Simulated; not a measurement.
# MnRbCs2F6, a composed functional: a self-consistent calculation at fixed positions

Program: an electronic-structure code (development build), plane waves with its own PAW datasets. The cell is a known structure type with other elements put in, then strained and with its atoms displaced. It was generated, and needn't be a real material.

## Input

Lengths are in Å, energies in eV and positions fractional. Keys for the starting density, mixing and convergence are left out.

```yaml
crystal:
  lattice:
    - [-0.142057, 4.769217, 4.626988]
    - [4.42299, 0.152412, 4.332519]
    - [4.631833, 4.683591, -0.056431]
  atoms:
    - { symbol: Mn, position: [0.990653, 0.996066, 0.010629] }
    - { symbol: Rb, position: [0.525417, 0.48446, 0.483909] }
    - { symbol: Cs, position: [0.220931, 0.270752, 0.253664] }
    - { symbol: Cs, position: [0.755028, 0.768487, 0.752641] }
    - { symbol: F, position: [0.225951, 0.219208, 0.759759] }
    - { symbol: F, position: [0.796526, 0.769968, 0.231241] }
    - { symbol: F, position: [0.773247, 0.203216, 0.221622] }
    - { symbol: F, position: [0.182793, 0.815896, 0.796491] }
    - { symbol: F, position: [0.208614, 0.780494, 0.199372] }
    - { symbol: F, position: [0.785731, 0.189476, 0.783202] }
kpoints:
  mp_grid: { grid: [4, 4, 4], shift: [0.5, 0.5, 0.5] }
magnetization:
  spin_polarized: false
scf:
  occupations: { method: cold, width: 0.1916 }
  lower_state_search: "off"
hamiltonian:
  pseudopotentials: { kind: paw }
  xc:
    exchange: { pbe: { weight: 1.0, kappa: 1.001, mu: 0.1479 } }
    correlation: { pbe: { weight: 1.0, beta: 0.0826 } }
basis:
  ecutwfc: 420
```

## Result

- Free energy: -23098.5075 eV per cell, -2309.8508 eV per atom (its zero depends on the PAW datasets)
- Energy extrapolated to zero smearing: -23098.4621 eV per cell
- Valence electrons: 84
- k-points at the start of the run: 32
- Spin: not polarised

Electrons near each atom are the smooth valence density's integral over a sphere (radii in Å: Mn 1.40, Rb 1.40, Cs 1.40, F 0.96). The spheres may overlap, only waves up to 11 Å⁻¹ are summed, and the values aren't ionic charges.

| Atom | Electrons |
|---|---|
| Mn 1 | 15.36 |
| Rb 2 | 7.54 |
| Cs 3 | 6.70 |
| Cs 4 | 6.70 |
| F 5 | 6.67 |
| F 6 | 6.71 |
| F 7 | 6.70 |
| F 8 | 6.71 |
| F 9 | 6.69 |
| F 10 | 6.68 |

Long-wave Fourier components of the smooth valence density, as its integral over the cell times exp(-iG·r), in electrons:

| h k l | d, Å | Re | Im |
|---|---|---|---|
| 1 0 0 | 5.495 | 17.3 | 2.30 |
| 0 0 1 | 5.359 | 13.8 | -1.44 |
| 1 1 1 | 5.267 | 15.6 | 0.53 |
| 0 1 0 | 5.038 | 16.4 | -0.24 |
| 1 0 1 | 4.645 | 22.1 | -1.38 |
| 0 1 1 | 4.588 | 22.6 | 6.20 |
| 1 1 0 | 4.493 | 21.3 | 4.00 |
| 1 0 -1 | 3.342 | 13.3 | -0.47 |
| 2 1 1 | 3.318 | 13.7 | 1.03 |
| 1 1 2 | 3.293 | 13.9 | -2.16 |
| 1 -1 0 | 3.236 | 14.3 | -1.70 |
| 0 1 -1 | 3.147 | 12.1 | -0.20 |
| 1 2 1 | 3.092 | 12.8 | 2.80 |
| 2 0 1 | 2.839 | 4.79 | 0.87 |

This state isn't known to be the ground state.
